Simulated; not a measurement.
# In2La4, a composed functional: a self-consistent calculation at fixed positions

Program: an electronic-structure code (development build), plane waves with its own PAW datasets. The cell is a known structure type with other elements put in, then strained and with its atoms displaced. It was generated, and needn't be a real material.

## Input

Lengths are in Å, energies in eV and positions fractional. Keys for the starting density, mixing and convergence are left out.

```yaml
crystal:
  lattice:
    - [5.618444, -0.067002, -0.052049]
    - [-2.867247, 4.828688, 0.021977]
    - [-0.064962, -0.005833, 7.006452]
  atoms:
    - { symbol: In, position: [0.288065, 0.646421, 0.25624] }
    - { symbol: In, position: [0.665828, 0.301893, 0.750974] }
    - { symbol: La, position: [0.33626, 0.716659, 0.746796] }
    - { symbol: La, position: [0.688464, 0.329581, 0.250156] }
    - { symbol: La, position: [0.037381, 0.034434, 0.00747] }
    - { symbol: La, position: [0.010954, 0.030227, 0.484072] }
kpoints:
  mp_grid: { grid: [4, 4, 3], shift: [0.0, 0.0, 0.5] }
magnetization:
  spin_polarized: false
scf:
  occupations: { method: fermi_dirac }
  lower_state_search: "off"
hamiltonian:
  pseudopotentials: { kind: paw }
  xc: { exchange: r2scan, correlation: pbesol }
basis:
  ecutwfc: 500
```

## Result

- Free energy: -36342.6669 eV per cell, -6057.1112 eV per atom (its zero depends on the PAW datasets)
- Energy extrapolated to zero smearing: -36342.5495 eV per cell
- Valence electrons: 70
- k-points at the start of the run: 26
- Spin: not polarised

Electrons near each atom are the smooth valence density's integral over a sphere (radii in Å: In 1.40, La 1.40). The spheres may overlap, only waves up to 11 Å⁻¹ are summed, and the values aren't ionic charges.

| Atom | Electrons |
|---|---|
| In 1 | 11.63 |
| In 2 | 11.62 |
| La 3 | 8.29 |
| La 4 | 8.30 |
| La 5 | 8.26 |
| La 6 | 8.27 |

Long-wave Fourier components of the smooth valence density, as its integral over the cell times exp(-iG·r), in electrons:

| h k l | d, Å | Re | Im |
|---|---|---|---|
| 0 0 1 | 7.005 | -0.54 | -1.32 |
| 1 -1 0 | 4.898 | -9.03 | 0.30 |
| 1 0 0 | 4.796 | -0.08 | -2.77 |
| 0 1 0 | 4.794 | -0.62 | -3.73 |
| 1 -1 -1 | 4.043 | -5.60 | 0.47 |
| 1 0 -1 | 3.989 | 6.91 | 3.77 |
| 1 -1 1 | 3.986 | 6.31 | -2.94 |
| 0 1 -1 | 3.960 | -5.12 | -4.06 |
| 0 1 1 | 3.953 | 5.57 | 2.85 |
| 1 0 1 | 3.927 | -6.95 | -4.64 |
| 0 0 2 | 3.503 | -17.5 | 1.11 |
| 1 -1 -2 | 2.870 | 21.7 | 0.50 |
| 1 0 -2 | 2.852 | 15.1 | -0.84 |
| 0 1 -2 | 2.831 | 16.0 | -0.66 |

This state isn't known to be the ground state.
